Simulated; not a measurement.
# Si2Ru3Sm, PBE: a self-consistent calculation at fixed positions

Program: an electronic-structure code (development build), plane waves with its own PAW datasets. The cell is a known structure type with other elements put in, at an estimated volume. It was generated, and needn't be a real material.

## Input

Lengths are in Å, energies in eV and positions fractional. Keys for the starting density, mixing and convergence are left out.

```yaml
crystal:
  lattice:
    - [5.962196, 0.0, 0.0]
    - [-2.981098, 5.163417, 0.0]
    - [0.0, 0.0, 3.227728]
  atoms:
    - { symbol: Si, position: [0.3333, 0.6667, 0.0] }
    - { symbol: Si, position: [0.6666, 0.3333, 0.0] }
    - { symbol: Ru, position: [0.5, 0.0, 0.5] }
    - { symbol: Ru, position: [0.5, 0.5, 0.5] }
    - { symbol: Ru, position: [0.0, 0.5, 0.5] }
    - { symbol: Sm, position: [0.0, 0.0, 0.0] }
kpoints:
  mp_grid: { grid: [4, 4, 6], shift: [0.0, 0.0, 0.5] }
magnetization:
  spin_polarized: false
scf:
  occupations: { method: fermi_dirac, width: 0.039 }
  lower_state_search: "off"
hamiltonian:
  pseudopotentials: { kind: paw }
  xc: pbe
basis:
  ecutwfc: 420
```

## Result

- Free energy: -27150.8134 eV per cell, -4525.1356 eV per atom (its zero depends on the PAW datasets)
- Energy extrapolated to zero smearing: -27150.7206 eV per cell
- Valence electrons: 72
- k-points at the start of the run: 21
- Spin: not polarised

Electrons near each atom are the smooth valence density's integral over a sphere (radii in Å: Si 1.40, Ru 1.40, Sm 1.40). The spheres may overlap, only waves up to 11 Å⁻¹ are summed, and the values aren't ionic charges.

| Atom | Electrons |
|---|---|
| Si 1 | 4.26 |
| Si 2 | 4.26 |
| Ru 3 | 15.43 |
| Ru 4 | 15.43 |
| Ru 5 | 15.43 |
| Sm 6 | 13.65 |

Long-wave Fourier components of the smooth valence density, as its integral over the cell times exp(-iG·r), in electrons:

| h k l | d, Å | Re | Im |
|---|---|---|---|
| 0 1 0 | 5.163 | -3.43 | 0.00 |
| 1 0 0 | 5.163 | -3.43 | 0.00 |
| 1 -1 0 | 5.163 | -3.43 | 0.00 |
| 0 0 1 | 3.228 | -19.1 | 0.00 |
| 1 1 0 | 2.981 | 0.91 | 0.00 |
| 1 -2 0 | 2.981 | 0.91 | 0.00 |
| 2 -1 0 | 2.981 | 0.91 | 0.00 |
| 0 1 1 | 2.737 | 15.9 | 0.00 |
| 0 1 -1 | 2.737 | 15.9 | 0.00 |
| 1 0 1 | 2.737 | 15.9 | 0.00 |
| 1 0 -1 | 2.737 | 15.9 | 0.00 |
| 1 -1 1 | 2.737 | 15.9 | 0.00 |
| 1 -1 -1 | 2.737 | 15.9 | 0.00 |
| 0 2 0 | 2.582 | 31.4 | 0.00 |

A later search on this cell and these settings reached a state 1.3 meV per atom lower, so the state above isn't the ground state.
